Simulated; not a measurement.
# S4Li2Cr2, r2SCAN +U: a self-consistent calculation at fixed positions

Program: an electronic-structure code (development build), plane waves with its own PAW datasets. The cell is a known structure type with other elements put in, at an estimated volume. It was generated, and needn't be a real material.

## Input

Lengths are in Å, energies in eV and positions fractional. Keys for the starting density, mixing and convergence are left out.

```yaml
crystal:
  lattice:
    - [0.0, 0.0, 5.22819547]
    - [6.0511516, 0.0, 0.0]
    - [3.0255758, 5.2427182, -2.61409774]
  atoms:
    - { symbol: S, position: [0.865, 0.085, 0.23] }
    - { symbol: S, position: [0.635, 0.915, 0.77] }
    - { symbol: S, position: [0.135, 0.315, 0.77] }
    - { symbol: S, position: [0.365, 0.685, 0.23] }
    - { symbol: Li, position: [0.28, 0.72, 0.56] }
    - { symbol: Li, position: [0.72, 0.28, 0.44] }
    - { symbol: Cr, position: [0.0, 0.0, 0.0] }
    - { symbol: Cr, position: [0.5, 0.0, 0.0] }
kpoints:
  mp_grid: { grid: [4, 4, 4], shift: [0.0, 0.0, 0.0] }
magnetization:
  spin_polarized: true
scf:
  occupations: { method: fermi_dirac, width: 0.0852 }
hamiltonian:
  pseudopotentials: { kind: paw }
  xc: r2scan
  hubbard:
    projectors: all-electron-ortho-atomic
    sites: [{ species: Cr, l: d, u_eff: 4.28 }]
basis:
  ecutwfc: 500
```

## Result

- Free energy: -10799.5175 eV per cell, -1349.9397 eV per atom (its zero depends on the PAW datasets)
- Energy extrapolated to zero smearing: -10799.5052 eV per cell
- Valence electrons: 58
- k-points at the start of the run: 36 (the crystal's symmetry wasn't imposed)
- Spin: collinear
- Total spin moment of the cell: about 6.0 μB

Electrons near each atom are the smooth valence density's integral over a sphere (radii in Å: S 1.32, Li 1.40, Cr 1.40). The spheres may overlap, only waves up to 11 Å⁻¹ are summed, and the values aren't ionic charges. The spin moments are the program's own, from other spheres that don't overlap.

| Atom | Electrons | Spin moment, μB |
|---|---|---|
| S 1 | 5.60 | -0.19 |
| S 2 | 5.60 | -0.19 |
| S 3 | 5.60 | -0.19 |
| S 4 | 5.60 | -0.19 |
| Li 5 | 2.72 | 0.01 |
| Li 6 | 2.72 | 0.01 |
| Cr 7 | 14.16 | 2.90 |
| Cr 8 | 14.15 | 2.86 |

Long-wave Fourier components of the smooth valence density, as the integral over the cell of the density times exp(-iG·r), in electrons:

| h k l | d, Å | Re | Im |
|---|---|---|---|
| 0 0 1 | 5.243 | 21.9 | 0.00 |
| 0 1 0 | 5.241 | 27.3 | 0.00 |
| 0 1 1 | 5.241 | 27.3 | 0.00 |
| 1 0 -1 | 4.679 | -0.79 | 0.00 |
| 1 0 0 | 4.679 | -0.79 | 0.00 |
| 1 1 0 | 3.956 | 4.13 | 0.00 |
| 1 -1 -1 | 3.956 | 4.13 | 0.00 |
| 1 1 -1 | 3.158 | -3.48 | 10.9 |
| 1 -1 -2 | 3.158 | -3.48 | -10.9 |
| 1 1 1 | 3.158 | -3.48 | -10.9 |
| 1 -1 0 | 3.158 | -3.48 | 10.9 |
| 0 1 2 | 3.027 | 18.7 | 0.00 |
| 0 1 -1 | 3.027 | 18.7 | 0.00 |
| 0 2 1 | 3.026 | 14.0 | 0.00 |

This state isn't known to be the ground state.
